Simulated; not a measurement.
# Ir4V4, a composed functional: a self-consistent calculation at fixed positions

Program: an electronic-structure code (development build), plane waves with its own PAW datasets. The cell is strained, with displaced atoms. It was generated, and needn't be a real material.

## Input

Lengths are in Å, energies in eV and positions fractional. Keys for the starting density, mixing and convergence are left out.

```yaml
crystal:
  lattice:
    - [3.866155, -0.017193, 0.054802]
    - [0.033887, 3.876458, 3.599196]
    - [0.068274, -3.868481, 3.590639]
  atoms:
    - { symbol: Ir, position: [0.484536, 0.780384, 0.292711] }
    - { symbol: Ir, position: [0.48692, 0.274041, 0.759982] }
    - { symbol: Ir, position: [0.025879, 0.031111, 0.973425] }
    - { symbol: Ir, position: [0.010556, 0.508503, 0.495404] }
    - { symbol: V, position: [0.990189, 0.516182, 0.983342] }
    - { symbol: V, position: [0.018037, 0.991378, 0.476422] }
    - { symbol: V, position: [0.520483, 0.261039, 0.213192] }
    - { symbol: V, position: [0.493263, 0.767609, 0.770555] }
kpoints:
  mp_grid: { grid: [5, 4, 4], shift: [0.5, 0.5, 0.5] }
magnetization:
  spin_polarized: false
scf:
  occupations: { method: fermi_dirac }
  lower_state_search: "off"
hamiltonian:
  pseudopotentials: { kind: paw }
  xc: { exchange: { rpw86: 0.17, b88: 0.83 }, correlation: lda }
basis:
  ecutwfc: 420
```

## Result

- Free energy: -60065.8942 eV per cell, -7508.2368 eV per atom (its zero depends on the PAW datasets)
- Energy extrapolated to zero smearing: -60065.7541 eV per cell
- Valence electrons: 120
- k-points at the start of the run: 40
- Spin: not polarised

Electrons near each atom are the smooth valence density's integral over a sphere (radii in Å: Ir 1.40, V 1.40). The spheres may overlap, only waves up to 11 Å⁻¹ are summed, and the values aren't ionic charges.

| Atom | Electrons |
|---|---|
| Ir 1 | 16.42 |
| Ir 2 | 16.45 |
| Ir 3 | 16.45 |
| Ir 4 | 16.32 |
| V 5 | 12.69 |
| V 6 | 12.83 |
| V 7 | 12.70 |
| V 8 | 12.71 |

Long-wave Fourier components of the smooth valence density, as its integral over the cell times exp(-iG·r), in electrons:

| h k l | d, Å | Re | Im |
|---|---|---|---|
| 0 1 0 | 5.275 | 0.77 | -0.41 |
| 0 0 1 | 5.262 | 0.97 | 2.16 |
| 0 1 -1 | 3.872 | -0.93 | -5.02 |
| 1 0 0 | 3.865 | -0.06 | -4.64 |
| 0 1 1 | 3.594 | 7.81 | -9.53 |
| 1 0 1 | 3.156 | 0.23 | 1.42 |
| 1 1 0 | 3.140 | 0.26 | -2.72 |
| 1 -1 0 | 3.096 | -2.39 | -2.61 |
| 1 0 -1 | 3.076 | -2.53 | 0.49 |
| 1 -1 1 | 2.748 | 5.21 | 0.23 |
| 1 1 -1 | 2.723 | 4.51 | 1.17 |
| 1 1 1 | 2.670 | 0.36 | -0.60 |
| 0 2 0 | 2.637 | 0.40 | 3.67 |
| 0 0 2 | 2.631 | 1.36 | 11.3 |

This state isn't known to be the ground state.
